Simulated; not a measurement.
# Li2Eu2P2S8, r2SCAN: a self-consistent calculation at fixed positions

Program: an electronic-structure code (development build), plane waves with its own PAW datasets. The cell is a known structure type with other elements put in, at an estimated volume. It was generated, and needn't be a real material.

## Input

Lengths are in Å, energies in eV and positions fractional. Keys for the starting density, mixing and convergence are left out.

```yaml
crystal:
  lattice:
    - [-10.150268, 0.0, 0.0]
    - [0.0, -5.005826, 3.120483]
    - [0.0, 5.005826, 3.120483]
  atoms:
    - { symbol: Li, position: [0.5, 0.608, 0.608] }
    - { symbol: Li, position: [0.0, 0.608, 0.608] }
    - { symbol: Eu, position: [0.5, 0.1139, 0.1139] }
    - { symbol: Eu, position: [0.0, 0.1139, 0.1139] }
    - { symbol: P, position: [0.25, 0.4124, 0.8548] }
    - { symbol: P, position: [0.75, 0.8548, 0.4124] }
    - { symbol: S, position: [0.75, 0.9205, 0.7949] }
    - { symbol: S, position: [0.25, 0.7949, 0.9205] }
    - { symbol: S, position: [0.25, 0.4136, 0.2176] }
    - { symbol: S, position: [0.75, 0.2176, 0.4136] }
    - { symbol: S, position: [0.5797, 0.6631, 0.2139] }
    - { symbol: S, position: [0.4203, 0.2139, 0.6631] }
    - { symbol: S, position: [0.9203, 0.6631, 0.2139] }
    - { symbol: S, position: [0.0797, 0.2139, 0.6631] }
kpoints:
  mp_grid: { grid: [2, 4, 4], shift: [0.0, 0.0, 0.0] }
magnetization:
  spin_polarized: false
scf:
  occupations: { method: fermi_dirac }
  lower_state_search: standard
hamiltonian:
  pseudopotentials: { kind: paw }
  xc: r2scan
basis:
  ecutwfc: 500
```

## Result

- Free energy: -26735.9523 eV per cell, -1909.7109 eV per atom (its zero depends on the PAW datasets)
- Energy extrapolated to zero smearing: -26735.8073 eV per cell
- Valence electrons: 98
- k-points at the start of the run: 14
- Spin: not polarised

Electrons near each atom are the smooth valence density's integral over a sphere (radii in Å: Li 1.40, Eu 1.40, P 1.39, S 1.32). The spheres may overlap, only waves up to 11 Å⁻¹ are summed, and the values aren't ionic charges.

| Atom | Electrons |
|---|---|
| Li 1 | 2.45 |
| Li 2 | 2.45 |
| Eu 3 | 14.70 |
| Eu 4 | 14.70 |
| P 5 | 5.18 |
| P 6 | 5.18 |
| S 7 | 5.40 |
| S 8 | 5.40 |
| S 9 | 5.39 |
| S 10 | 5.39 |
| S 11 | 5.40 |
| S 12 | 5.40 |
| S 13 | 5.40 |
| S 14 | 5.40 |

Long-wave Fourier components of the smooth valence density, as its integral over the cell times exp(-iG·r), in electrons:

| h k l | d, Å | Re | Im |
|---|---|---|---|
| 0 0 1 | 5.296 | 15.6 | -15.4 |
| 0 1 0 | 5.296 | 15.6 | -15.4 |
| 2 0 0 | 5.075 | 16.0 | 0.00 |
| 0 1 -1 | 5.006 | 17.0 | 0.00 |
| 1 0 1 | 4.696 | 7.44 | -8.47 |
| 1 0 -1 | 4.696 | -7.44 | -8.47 |
| 1 1 0 | 4.696 | -7.44 | 8.47 |
| 1 -1 0 | 4.696 | 7.44 | 8.47 |
| 1 1 -1 | 4.489 | 2.59 | 0.00 |
| 1 -1 1 | 4.489 | -2.59 | 0.00 |
| 2 0 1 | 3.664 | 11.5 | -13.2 |
| 2 0 -1 | 3.664 | 11.5 | 13.2 |
| 2 1 0 | 3.664 | 11.5 | -13.2 |
| 2 -1 0 | 3.664 | 11.5 | 13.2 |

This state isn't known to be the ground state.
